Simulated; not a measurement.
# Mg2C2O6, r2SCAN: a self-consistent calculation at fixed positions

Program: an electronic-structure code (development build), plane waves with its own PAW datasets. The cell is a slab in vacuum. It was generated, and needn't be a real material.

## Input

Lengths are in Å, energies in eV and positions fractional. Keys for the starting density, mixing and convergence are left out.

```yaml
crystal:
  lattice:
    - [4.948306, 0.0, 0.0]
    - [2.406195, 4.052609, 0.0]
    - [0.0, 0.0, 20.79239519]
  atoms:
    - { symbol: Mg, position: [0.873296, 0.829818, 0.4699693] }
    - { symbol: Mg, position: [0.181031, 0.118305, 0.59119669] }
    - { symbol: C, position: [0.195425, 0.1926, 0.40978098] }
    - { symbol: C, position: [0.519204, 0.481551, 0.53207265] }
    - { symbol: O, position: [0.488483, 0.91423, 0.40880331] }
    - { symbol: O, position: [0.203312, 0.47316, 0.40909575] }
    - { symbol: O, position: [0.923405, 0.20252, 0.40911205] }
    - { symbol: O, position: [0.24848, 0.758476, 0.53317124] }
    - { symbol: O, position: [0.519091, 0.201557, 0.53280762] }
    - { symbol: O, position: [0.80155, 0.479189, 0.53149549] }
kpoints:
  mp_grid: { grid: [4, 5, 1], shift: [0.5, 0.0, 0.0] }
magnetization:
  spin_polarized: false
scf:
  occupations: { method: fermi_dirac, width: 0.0466 }
  lower_state_search: "off"
hamiltonian:
  pseudopotentials: { kind: paw }
  xc: r2scan
efield:
  axis: 3
  dipole_correction: true
basis:
  ecutwfc: 500
```

## Result

- Free energy: -7766.9529 eV per cell, -776.6953 eV per atom (its zero depends on the PAW datasets)
- Energy extrapolated to zero smearing: -7766.9362 eV per cell
- Valence electrons: 64
- k-points at the start of the run: 10
- Spin: not polarised

Electrons near each atom are the smooth valence density's integral over a sphere (radii in Å: Mg 1.40, C 1.06, O 0.95). The spheres may overlap, only waves up to 11 Å⁻¹ are summed, and the values aren't ionic charges.

| Atom | Electrons |
|---|---|
| Mg 1 | 9.14 |
| Mg 2 | 8.95 |
| C 3 | 5.29 |
| C 4 | 5.34 |
| O 5 | 5.76 |
| O 6 | 5.82 |
| O 7 | 5.82 |
| O 8 | 5.99 |
| O 9 | 5.93 |
| O 10 | 5.83 |

Long-wave Fourier components of the smooth valence density, as its integral over the cell times exp(-iG·r), in electrons:

| h k l | d, Å | Re | Im |
|---|---|---|---|
| 0 0 1 | 20.792 | -57.7 | -4.04 |
| 0 0 2 | 10.396 | 41.2 | 6.02 |
| 0 0 3 | 6.931 | -20.2 | -4.63 |
| 0 0 4 | 5.198 | 1.27 | -0.03 |
| 1 0 0 | 4.255 | 4.60 | -6.21 |
| 1 1 0 | 4.192 | -3.74 | -3.86 |
| 1 0 1 | 4.168 | -1.88 | 2.88 |
| 1 0 -1 | 4.168 | -5.77 | 5.74 |
| 0 0 5 | 4.159 | 10.8 | 6.28 |
| 1 1 1 | 4.109 | 6.15 | 5.14 |
| 1 1 -1 | 4.109 | -0.79 | -0.71 |
| 0 1 0 | 4.053 | 5.42 | -4.61 |
| 0 1 1 | 3.978 | -2.95 | 3.33 |
| 0 1 -1 | 3.978 | -5.61 | 2.67 |

This state isn't known to be the ground state.
